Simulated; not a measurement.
# Ti4Pt2B4, PBE0: a self-consistent calculation at fixed positions

Program: an electronic-structure code (development build), plane waves with its own PAW datasets. The cell is a known structure type with other elements put in, at an estimated volume. It was generated, and needn't be a real material.

## Input

Lengths are in Å, energies in eV and positions fractional. Keys for the starting density, mixing and convergence are left out.

```yaml
crystal:
  lattice:
    - [6.016728, 0.0, 0.0]
    - [0.0, 6.016728, 0.0]
    - [0.0, 0.0, 3.253195]
  atoms:
    - { symbol: Ti, position: [0.18, 0.68, 0.5] }
    - { symbol: Ti, position: [0.32, 0.18, 0.5] }
    - { symbol: Ti, position: [0.82, 0.32, 0.5] }
    - { symbol: Ti, position: [0.68, 0.82, 0.5] }
    - { symbol: Pt, position: [0.0, 0.0, 0.0] }
    - { symbol: Pt, position: [0.5, 0.5, 0.0] }
    - { symbol: B, position: [0.389, 0.889, 0.0] }
    - { symbol: B, position: [0.111, 0.389, 0.0] }
    - { symbol: B, position: [0.611, 0.111, 0.0] }
    - { symbol: B, position: [0.889, 0.611, 0.0] }
kpoints:
  mp_grid: { grid: [2, 2, 4], shift: [0, 0, 0] }
magnetization:
  spin_polarized: false
scf:
  occupations: { method: methfessel_paxton, width: 0.1018 }
hamiltonian:
  pseudopotentials: { kind: paw }
  xc: pbe0
basis:
  ecutwfc: 420
```

## Result

The hybrid ran on the mesh above. Its free energy and density were then corrected to a 3×3×6 mesh, by adding the change that a PBE run showed between the two meshes.

- Free energy: -35674.3748 eV per cell, -3567.4375 eV per atom (its zero depends on the PAW datasets)
- Valence electrons: 96
- k-points at the start of the run: 9
- Spin: not polarised

Electrons near each atom are the smooth valence density's integral over a sphere (radii in Å: Ti 1.40, Pt 1.40, B 1.15). The spheres may overlap, only waves up to 11 Å⁻¹ are summed, and the values aren't ionic charges.

| Atom | Electrons |
|---|---|
| Ti 1 | 11.09 |
| Ti 2 | 11.09 |
| Ti 3 | 11.09 |
| Ti 4 | 11.09 |
| Pt 5 | 17.28 |
| Pt 6 | 17.28 |
| B 7 | 2.91 |
| B 8 | 2.91 |
| B 9 | 2.91 |
| B 10 | 2.91 |

Long-wave Fourier components of the smooth valence density, as its integral over the cell times exp(-iG·r), in electrons:

| h k l | d, Å | Re | Im |
|---|---|---|---|
| 1 1 0 | 4.255 | 16.2 | 0.00 |
| 1 -1 0 | 4.255 | 16.2 | 0.00 |
| 0 0 1 | 3.253 | -1.52 | 0.00 |
| 0 2 0 | 3.008 | 4.32 | 0.00 |
| 2 0 0 | 3.008 | 4.32 | 0.00 |
| 1 2 0 | 2.691 | -15.3 | 0.00 |
| 1 -2 0 | 2.691 | 15.3 | 0.00 |
| 2 1 0 | 2.691 | 15.3 | 0.00 |
| 2 -1 0 | 2.691 | -15.3 | 0.00 |
| 1 1 1 | 2.584 | 20.7 | 0.00 |
| 1 1 -1 | 2.584 | 20.7 | 0.00 |
| 1 -1 1 | 2.584 | 20.7 | 0.00 |
| 1 -1 -1 | 2.584 | 20.7 | 0.00 |
| 0 2 1 | 2.209 | 28.9 | 0.00 |

This state isn't known to be the ground state.
